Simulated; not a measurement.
# Si8Pt2Ce3H, a composed functional: a self-consistent calculation at fixed positions

Program: an electronic-structure code (development build), plane waves with its own PAW datasets. The cell is a crystal's, with a point defect. It was generated, and needn't be a real material.

## Input

Lengths are in Å, energies in eV and positions fractional. Keys for the starting density, mixing and convergence are left out.

```yaml
crystal:
  lattice:
    - [4.235327, 0.004246, 0.015342]
    - [2.104174, -12.982111, 0.072233]
    - [-0.015693, 0.020788, -4.078293]
  atoms:
    - { symbol: Si, position: [0.421891, 0.19585, 0.972592] }
    - { symbol: Si, position: [0.601557, 0.814637, 0.97663] }
    - { symbol: Si, position: [0.411951, 0.098799, 0.508467] }
    - { symbol: Si, position: [0.541167, 0.910039, 0.50796] }
    - { symbol: Si, position: [0.229507, 0.55853, 0.995488] }
    - { symbol: Si, position: [0.801332, 0.444796, 0.989309] }
    - { symbol: Pt, position: [0.112939, 0.731105, 0.998146] }
    - { symbol: Pt, position: [0.851545, 0.271944, 0.977106] }
    - { symbol: Ce, position: [0.009855, 0.995426, 0.009981] }
    - { symbol: Si, position: [0.084717, 0.805756, 0.489979] }
    - { symbol: Si, position: [0.89184, 0.179842, 0.494258] }
    - { symbol: Ce, position: [0.337329, 0.366195, 0.509179] }
    - { symbol: Ce, position: [0.693549, 0.639375, 0.532879] }
    - { symbol: H, position: [0.693944, 0.145347, 0.735504] }
kpoints:
  mp_grid: { grid: [4, 2, 5], shift: [0.5, 0.5, 0.5] }
magnetization:
  spin_polarized: false
scf:
  occupations: { method: fermi_dirac }
  lower_state_search: "off"
hamiltonian:
  pseudopotentials: { kind: paw }
  xc:
    exchange: { pbe: { weight: 1.0, kappa: 0.804, mu: 0.1627 } }
    correlation: pbesol
total_charge: 1
basis:
  ecutwfc: 420
```

## Result

- Free energy: -49541.3392 eV per cell, -3538.6671 eV per atom (its zero depends on the PAW datasets)
- Energy extrapolated to zero smearing: -49541.0537 eV per cell
- Valence electrons: 104
- k-points at the start of the run: 20
- Spin: not polarised

Electrons near each atom are the smooth valence density's integral over a sphere (radii in Å: Si 1.40, Pt 1.40, Ce 1.40, H 0.66). The spheres may overlap, only waves up to 11 Å⁻¹ are summed, and the values aren't ionic charges.

| Atom | Electrons |
|---|---|
| Si 1 | 4.21 |
| Si 2 | 3.91 |
| Si 3 | 3.92 |
| Si 4 | 3.70 |
| Si 5 | 3.59 |
| Si 6 | 3.58 |
| Pt 7 | 17.72 |
| Pt 8 | 17.66 |
| Ce 9 | 9.38 |
| Si 10 | 4.02 |
| Si 11 | 4.26 |
| Ce 12 | 9.37 |
| Ce 13 | 9.39 |
| H 14 | 0.90 |

Long-wave Fourier components of the smooth valence density, as its integral over the cell times exp(-iG·r), in electrons:

| h k l | d, Å | Re | Im |
|---|---|---|---|
| 0 1 0 | 12.984 | -2.60 | -0.20 |
| 0 2 0 | 6.492 | -26.2 | 0.07 |
| 0 3 0 | 4.328 | 18.4 | -0.61 |
| 1 0 0 | 4.181 | 16.2 | 2.84 |
| 1 1 0 | 4.179 | 15.9 | 3.08 |
| 0 0 1 | 4.078 | 19.9 | 5.20 |
| 0 1 -1 | 3.902 | 3.20 | 1.62 |
| 0 1 1 | 3.880 | 6.63 | -0.84 |
| 1 -1 0 | 3.807 | -7.03 | -4.18 |
| 1 2 0 | 3.801 | -6.64 | -3.91 |
| 0 2 -1 | 3.469 | -16.2 | 3.75 |
| 0 2 1 | 3.438 | -14.0 | -1.71 |
| 1 -2 0 | 3.286 | -12.6 | -2.10 |
| 1 3 0 | 3.279 | -11.3 | -1.21 |

This state isn't known to be the ground state.
